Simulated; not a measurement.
# TlClO4, PBE with spin-orbit coupling: a self-consistent calculation at fixed positions

Program: an electronic-structure code (development build), plane waves with its own PAW datasets. The cell is strained, with displaced atoms. It was generated, and needn't be a real material.

## Input

Lengths are in Å, energies in eV and positions fractional. Keys for the starting density, mixing and convergence are left out.

```yaml
crystal:
  lattice:
    - [-0.070047, 3.670646, 3.716366]
    - [3.731531, -0.147997, 3.794316]
    - [3.697027, 3.714092, -0.113492]
  atoms:
    - { symbol: Tl, position: [0.525935, 0.499151, 0.50316] }
    - { symbol: Cl, position: [0.00806, 0.018536, 0.986589] }
    - { symbol: O, position: [0.133408, 0.133163, 0.12109] }
    - { symbol: O, position: [0.613192, 0.110345, 0.147987] }
    - { symbol: O, position: [0.128297, 0.12317, 0.620327] }
    - { symbol: O, position: [0.147117, 0.613508, 0.133778] }
kpoints:
  mp_grid: { grid: [4, 4, 4], shift: [0.5, 0.0, 0.5] }
magnetization:
  noncollinear: true
  spin_orbit: true
scf:
  occupations: { method: fermi_dirac, width: 0.1368 }
hamiltonian:
  pseudopotentials: { kind: paw_fr }
  xc: pbe
basis:
  ecutwfc: 420
```

## Result

- Free energy: -14817.7295 eV per cell, -2469.6216 eV per atom (its zero depends on the PAW datasets)
- Energy extrapolated to zero smearing: -14817.7249 eV per cell
- Valence electrons: 44
- k-points at the start of the run: 32
- Spin: spinor wavefunctions, with every site's spin moment under 0.01 μB

Electrons near each atom are the smooth valence density's integral over a sphere (radii in Å: Tl 1.40, Cl 1.28, O 0.95). The spheres may overlap, only waves up to 11 Å⁻¹ are summed, and the values aren't ionic charges.

| Atom | Electrons |
|---|---|
| Tl 1 | 11.09 |
| Cl 2 | 7.66 |
| O 3 | 5.63 |
| O 4 | 5.48 |
| O 5 | 5.60 |
| O 6 | 5.42 |

Long-wave Fourier components of the smooth valence density, as its integral over the cell times exp(-iG·r), in electrons:

| h k l | d, Å | Re | Im |
|---|---|---|---|
| 0 1 0 | 4.459 | 2.44 | -7.98 |
| 0 0 1 | 4.404 | 1.86 | -7.55 |
| 1 0 0 | 4.339 | 1.63 | -7.07 |
| 1 1 1 | 4.232 | 2.73 | 8.51 |
| 1 1 0 | 3.808 | 11.4 | -1.95 |
| 1 0 1 | 3.762 | 11.6 | -1.39 |
| 0 1 1 | 3.748 | 11.8 | -0.24 |
| 0 1 -1 | 2.747 | 8.59 | -0.19 |
| 1 -1 0 | 2.693 | 8.53 | -0.04 |
| 1 0 -1 | 2.685 | 8.42 | -2.54 |
| 1 2 1 | 2.658 | 8.24 | -0.23 |
| 1 1 2 | 2.618 | 7.93 | -2.29 |
| 2 1 1 | 2.611 | 7.67 | -3.14 |
| 1 1 -1 | 2.324 | -8.97 | 4.25 |

This state isn't known to be the ground state.
